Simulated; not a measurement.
# TbO2, LDA +U with spin-orbit coupling: a self-consistent calculation at fixed positions

Program: an electronic-structure code (development build), plane waves with its own PAW datasets. The cell is a known structure type with other elements put in, at an estimated volume, with no exact symmetry. It was generated, and needn't be a real material.

## Input

Lengths are in Å, energies in eV and positions fractional. Keys for the starting density, mixing and convergence are left out.

```yaml
crystal:
  lattice:
    - [0.0, 2.58082113, 2.58082113]
    - [2.58082113, 0.0, 2.58082113]
    - [2.58082113, 2.58082113, 0.0]
  atoms:
    - { symbol: Tb, position: [0.991764034, 0.987330639, 0.007111156] }
    - { symbol: O, position: [0.245356611, 0.244382282, 0.25911814] }
    - { symbol: O, position: [0.724949364, 0.75897611, 0.747650869] }
kpoints:
  mp_grid: { grid: [6, 6, 6], shift: [0.0, 0.0, 0.0] }
magnetization:
  noncollinear: true
  spin_orbit: true
scf:
  occupations: { method: fermi_dirac }
hamiltonian:
  pseudopotentials: { kind: paw_fr }
  xc: lda
  hubbard:
    projectors: all-electron-ortho-atomic
    sites: [{ species: Tb, l: f, u_eff: 7.22 }]
basis:
  ecutwfc: 420
```

## Result

- Free energy: -10852.4591 eV per cell, -3617.4864 eV per atom (its zero depends on the PAW datasets)
- Energy extrapolated to zero smearing: -10852.3977 eV per cell
- Valence electrons: 31
- k-points at the start of the run: 112
- Spin: spinor wavefunctions, with every site's spin moment under 0.01 μB

Electrons near each atom are the smooth valence density's integral over a sphere (radii in Å: Tb 1.40, O 0.95). The spheres may overlap, only waves up to 11 Å⁻¹ are summed, and the values aren't ionic charges.

| Atom | Electrons |
|---|---|
| Tb 1 | 17.21 |
| O 2 | 5.67 |
| O 3 | 5.67 |

Eigenvalues of the Hubbard occupation matrices (spin and orbital together):

- Tb 1 4f: 0.01 0.01 0.01 0.01 0.03 0.03 0.98 0.98 0.99 0.99 0.99 0.99 1.00 1.00

Long-wave Fourier components of the smooth valence density, as its integral over the cell times exp(-iG·r), in electrons:

| h k l | d, Å | Re | Im |
|---|---|---|---|
| 0 0 1 | 2.980 | 11.2 | -0.51 |
| 0 1 0 | 2.980 | 11.9 | 0.91 |
| 1 0 0 | 2.980 | 10.9 | 0.54 |
| 1 1 1 | 2.980 | 12.0 | 1.03 |
| 0 1 1 | 2.581 | 2.13 | 0.61 |
| 1 0 1 | 2.581 | 2.18 | -0.50 |
| 1 1 0 | 2.581 | 2.07 | 0.67 |
| 0 1 -1 | 1.825 | 11.8 | 0.87 |
| 1 0 -1 | 1.825 | 11.8 | 1.24 |
| 1 1 2 | 1.825 | 11.8 | 0.49 |
| 1 2 1 | 1.825 | 11.7 | 1.36 |
| 1 -1 0 | 1.825 | 11.8 | 0.36 |
| 2 1 1 | 1.825 | 11.7 | 1.71 |
| 0 1 2 | 1.556 | 5.05 | -0.05 |

A later search on this cell and these settings reached a lower state, so the state above isn't the ground state. An open f shell has many self-consistent states, and a run often ends in a higher one.
